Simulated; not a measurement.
# Cr2F4, r2SCAN: a self-consistent calculation at fixed positions

Program: an electronic-structure code (development build), plane waves with its own PAW datasets. The cell is a known structure type with other elements put in, at an estimated volume. It was generated, and needn't be a real material.

## Input

Lengths are in Å, energies in eV and positions fractional. Keys for the starting density, mixing and convergence are left out.

```yaml
crystal:
  lattice:
    - [4.78686866, 0.0, 0.0]
    - [0.0, 4.78686866, 0.0]
    - [0.0, 0.0, 3.14665614]
  atoms:
    - { symbol: Cr, position: [0.0, 0.0, 0.0], spin: 3.0 }
    - { symbol: Cr, position: [0.5, 0.5, 0.5], spin: 3.0 }
    - { symbol: F, position: [0.304, 0.304, 0.0] }
    - { symbol: F, position: [0.696, 0.696, 0.0] }
    - { symbol: F, position: [0.804, 0.196, 0.5] }
    - { symbol: F, position: [0.196, 0.804, 0.5] }
kpoints:
  mp_grid: { grid: [4, 4, 6], shift: [0.5, 0.5, 0.5] }
magnetization:
  spin_polarized: true
scf:
  occupations: { method: fermi_dirac }
hamiltonian:
  pseudopotentials: { kind: paw }
  xc: r2scan
basis:
  ecutwfc: 500
```

## Result

- Free energy: -10008.4490 eV per cell, -1668.0748 eV per atom (its zero depends on the PAW datasets)
- Energy extrapolated to zero smearing: -10008.4000 eV per cell
- Valence electrons: 56
- k-points at the start of the run: 9
- Spin: collinear
- Total spin moment of the cell: about 8.0 μB

Electrons near each atom are the smooth valence density's integral over a sphere (radii in Å: Cr 1.40, F 0.96). The spheres may overlap, only waves up to 11 Å⁻¹ are summed, and the values aren't ionic charges. The spin moments are the program's own, from other spheres that don't overlap.

| Atom | Electrons | Spin moment, μB |
|---|---|---|
| Cr 1 | 13.41 | 3.25 |
| Cr 2 | 13.41 | 3.25 |
| F 3 | 6.78 | 0.04 |
| F 4 | 6.78 | 0.04 |
| F 5 | 6.78 | 0.04 |
| F 6 | 6.78 | 0.04 |

Long-wave Fourier components of the smooth valence density, as the integral over the cell of the density times exp(-iG·r), in electrons:

| h k l | d, Å | Re | Im |
|---|---|---|---|
| 1 1 0 | 3.385 | 22.6 | 0.00 |
| 1 -1 0 | 3.385 | 22.6 | 0.00 |
| 0 1 1 | 2.629 | 10.5 | 0.00 |
| 0 1 -1 | 2.629 | 10.5 | 0.00 |
| 1 0 1 | 2.629 | 10.5 | 0.00 |
| 1 0 -1 | 2.629 | 10.5 | 0.00 |
| 0 2 0 | 2.393 | 1.32 | 0.00 |
| 2 0 0 | 2.393 | 1.32 | 0.00 |
| 1 1 1 | 2.305 | -16.4 | 0.00 |
| 1 1 -1 | 2.305 | -16.4 | 0.00 |
| 1 -1 1 | 2.305 | 16.4 | 0.00 |
| 1 -1 -1 | 2.305 | 16.4 | 0.00 |
| 1 2 0 | 2.141 | 10.2 | 0.00 |
| 1 -2 0 | 2.141 | -10.2 | 0.00 |

This state isn't known to be the ground state.
